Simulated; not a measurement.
# Ni2Zr4, HSE06: a self-consistent calculation at fixed positions

Program: an electronic-structure code (development build), plane waves with its own PAW datasets. The cell is a known structure type with other elements put in, at an estimated volume. It was generated, and needn't be a real material.

## Input

Lengths are in Å, energies in eV and positions fractional. Keys for the starting density, mixing and convergence are left out.

```yaml
crystal:
  lattice:
    - [0.0, 0.0, 5.21675504]
    - [3.21813475, -3.21813475, 2.60837803]
    - [3.21813475, 3.21813475, -2.60837803]
  atoms:
    - { symbol: Ni, position: [0.25, 0.0, 0.0], spin: 2.0 }
    - { symbol: Ni, position: [0.75, 0.0, 0.0], spin: 2.0 }
    - { symbol: Zr, position: [0.6543, 0.5, 0.8086] }
    - { symbol: Zr, position: [0.1543, 0.1914, 0.5] }
    - { symbol: Zr, position: [0.3457, 0.5, 0.1914] }
    - { symbol: Zr, position: [0.8457, 0.8086, 0.5] }
kpoints:
  mp_grid: { grid: [3, 2, 2], shift: [0, 0, 0] }
magnetization:
  spin_polarized: true
scf:
  occupations: { method: fermi_dirac }
hamiltonian:
  pseudopotentials: { kind: paw }
  xc: hse06
basis:
  ecutwfc: 420
```

## Result

The hybrid ran on the mesh above. Its free energy and density were then corrected to a 5×4×4 mesh, by adding the change that a PBE run showed between the two meshes.

- Free energy: -28421.0742 eV per cell, -4736.8457 eV per atom (its zero depends on the PAW datasets)
- Valence electrons: 84
- k-points at the start of the run: 6
- Spin: collinear, with every site's spin moment under 0.01 μB

Electrons near each atom are the smooth valence density's integral over a sphere (radii in Å: Ni 1.38, Zr 1.40). The spheres may overlap, only waves up to 11 Å⁻¹ are summed, and the values aren't ionic charges.

| Atom | Electrons |
|---|---|
| Ni 1 | 17.90 |
| Ni 2 | 17.90 |
| Zr 3 | 10.06 |
| Zr 4 | 10.06 |
| Zr 5 | 10.06 |
| Zr 6 | 10.06 |

Long-wave Fourier components of the smooth valence density, as its integral over the cell times exp(-iG·r), in electrons:

| h k l | d, Å | Re | Im |
|---|---|---|---|
| 0 0 1 | 4.551 | 20.7 | 0.00 |
| 0 1 0 | 4.551 | 20.7 | 0.00 |
| 0 1 -1 | 3.218 | 19.1 | 0.00 |
| 0 1 1 | 3.218 | 19.1 | 0.00 |
| 2 1 -1 | 2.608 | -5.87 | 0.00 |
| 1 1 -2 | 2.520 | -14.2 | 0.00 |
| 1 0 1 | 2.520 | -14.3 | 0.00 |
| 1 0 -2 | 2.520 | 14.3 | 0.00 |
| 1 1 1 | 2.520 | 14.3 | 0.00 |
| 1 2 0 | 2.520 | -14.3 | 0.00 |
| 1 2 -1 | 2.520 | 14.2 | 0.00 |
| 1 -1 0 | 2.520 | 14.3 | 0.00 |
| 1 -1 -1 | 2.520 | -14.3 | 0.00 |
| 0 0 2 | 2.276 | 25.2 | 0.00 |

This state isn't known to be the ground state.
